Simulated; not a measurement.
# Te4Ag2Ge, r2SCAN: a self-consistent calculation at fixed positions

Program: an electronic-structure code (development build), plane waves with its own PAW datasets. The cell is a slab in vacuum. It was generated, and needn't be a real material.

## Input

Lengths are in Å, energies in eV and positions fractional. Keys for the starting density, mixing and convergence are left out.

```yaml
crystal:
  lattice:
    - [4.212889, 0.0, 0.0]
    - [-2.871759, -12.526826, 0.0]
    - [0.0, 0.0, 19.92775611]
  atoms:
    - { symbol: Te, position: [0.199005, 0.884782, 0.4489178] }
    - { symbol: Te, position: [0.340863, 0.161268, 0.55059406] }
    - { symbol: Ag, position: [0.411109, 0.283084, 0.42654075] }
    - { symbol: Ag, position: [0.094105, 0.743692, 0.57345925] }
    - { symbol: Ge, position: [0.757858, 0.018799, 0.49407888] }
    - { symbol: Te, position: [0.951358, 0.40968, 0.47632854] }
    - { symbol: Te, position: [0.545955, 0.615847, 0.51974261] }
kpoints:
  mp_grid: { grid: [5, 2, 1], shift: [0.0, 0.5, 0.0] }
magnetization:
  spin_polarized: false
scf:
  occupations: { method: fermi_dirac, width: 0.0236 }
  lower_state_search: "off"
hamiltonian:
  pseudopotentials: { kind: paw }
  xc: r2scan
efield:
  axis: 3
  dipole_correction: true
  amplitude: 0.197
basis:
  ecutwfc: 500
```

## Result

- Free energy: -47485.6148 eV per cell, -6783.6593 eV per atom (its zero depends on the PAW datasets)
- Energy extrapolated to zero smearing: -47485.6109 eV per cell
- Valence electrons: 116
- k-points at the start of the run: 5
- Spin: not polarised

Electrons near each atom are the smooth valence density's integral over a sphere (radii in Å: Te 1.40, Ag 1.40, Ge 1.40). The spheres may overlap, only waves up to 11 Å⁻¹ are summed, and the values aren't ionic charges.

| Atom | Electrons |
|---|---|
| Te 1 | 13.98 |
| Te 2 | 13.94 |
| Ag 3 | 17.93 |
| Ag 4 | 17.88 |
| Ge 5 | 12.50 |
| Te 6 | 13.93 |
| Te 7 | 13.92 |

Long-wave Fourier components of the smooth valence density, as its integral over the cell times exp(-iG·r), in electrons:

| h k l | d, Å | Re | Im |
|---|---|---|---|
| 0 0 1 | 19.928 | -109 | -1.01 |
| 0 1 0 | 12.527 | 4.01 | -2.12 |
| 0 1 1 | 10.605 | -15.0 | 2.24 |
| 0 1 -1 | 10.605 | 7.54 | 1.72 |
| 0 0 2 | 9.964 | 88.7 | 1.88 |
| 0 1 2 | 7.798 | 22.3 | -1.95 |
| 0 1 -2 | 7.798 | -16.5 | -1.27 |
| 0 0 3 | 6.643 | -61.1 | -2.50 |
| 0 2 0 | 6.263 | -17.3 | 2.69 |
| 0 2 1 | 5.975 | 29.0 | -6.12 |
| 0 2 -1 | 5.975 | -1.51 | 2.16 |
| 0 1 3 | 5.869 | -24.2 | 1.22 |
| 0 1 -3 | 5.869 | 20.7 | 0.94 |
| 0 2 2 | 5.303 | -31.7 | 7.67 |

This state isn't known to be the ground state.
